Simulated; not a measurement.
# S2SrNa, ωPBEh: a self-consistent calculation at fixed positions

Program: an electronic-structure code (development build), plane waves with its own PAW datasets. The cell is a known structure type with other elements put in, then strained and with its atoms displaced. It was generated, and needn't be a real material.

## Input

Lengths are in Å, energies in eV and positions fractional. Keys for the starting density, mixing and convergence are left out.

```yaml
crystal:
  lattice:
    - [3.952796, -0.124251, 0.148095]
    - [-2.084002, 3.544854, -0.13736]
    - [-1.75976, 1.098386, 6.592057]
  atoms:
    - { symbol: S, position: [0.250124, 0.720608, 0.764372] }
    - { symbol: S, position: [0.727716, 0.219626, 0.244053] }
    - { symbol: Sr, position: [0.985664, 0.952499, 0.002049] }
    - { symbol: Na, position: [0.451608, 0.460827, 0.522091] }
kpoints:
  mp_grid: { grid: [3, 3, 2], shift: [0, 0, 0] }
magnetization:
  spin_polarized: false
scf:
  occupations: { method: fermi_dirac }
hamiltonian:
  pseudopotentials: { kind: paw }
  xc: wpbeh
basis:
  ecutwfc: 420
```

## Result

The hybrid ran on the mesh above. Its free energy and density were then corrected to a 5×5×3 mesh, by adding the change that a PBE run showed between the two meshes.

- Free energy: -6843.9033 eV per cell, -1710.9758 eV per atom (its zero depends on the PAW datasets)
- Valence electrons: 31
- k-points at the start of the run: 10
- Spin: not polarised

Electrons near each atom are the smooth valence density's integral over a sphere (radii in Å: S 1.32, Sr 1.40, Na 1.40). The spheres may overlap, only waves up to 11 Å⁻¹ are summed, and the values aren't ionic charges.

| Atom | Electrons |
|---|---|
| S 1 | 5.32 |
| S 2 | 5.26 |
| Sr 3 | 8.20 |
| Na 4 | 8.30 |

Long-wave Fourier components of the smooth valence density, as its integral over the cell times exp(-iG·r), in electrons:

| h k l | d, Å | Re | Im |
|---|---|---|---|
| 0 0 1 | 6.670 | 0.70 | 1.03 |
| 0 1 0 | 3.444 | -1.62 | -0.09 |
| 1 -1 -1 | 3.418 | -1.59 | -2.40 |
| 1 -1 0 | 3.409 | 5.76 | 0.07 |
| 0 0 2 | 3.335 | 5.70 | -1.71 |
| 1 0 0 | 3.321 | -1.87 | -1.66 |
| 0 1 1 | 3.250 | 5.73 | 1.20 |
| 1 0 -1 | 3.127 | 5.26 | 2.87 |
| 0 1 -1 | 2.900 | 15.2 | 4.90 |
| 1 0 1 | 2.840 | 15.5 | 1.61 |
| 1 -1 -2 | 2.773 | 14.7 | 1.06 |
| 1 -1 1 | 2.758 | -2.96 | -0.33 |
| 0 1 2 | 2.582 | -3.11 | 1.14 |
| 1 0 -2 | 2.509 | -1.77 | -2.99 |

This state isn't known to be the ground state.
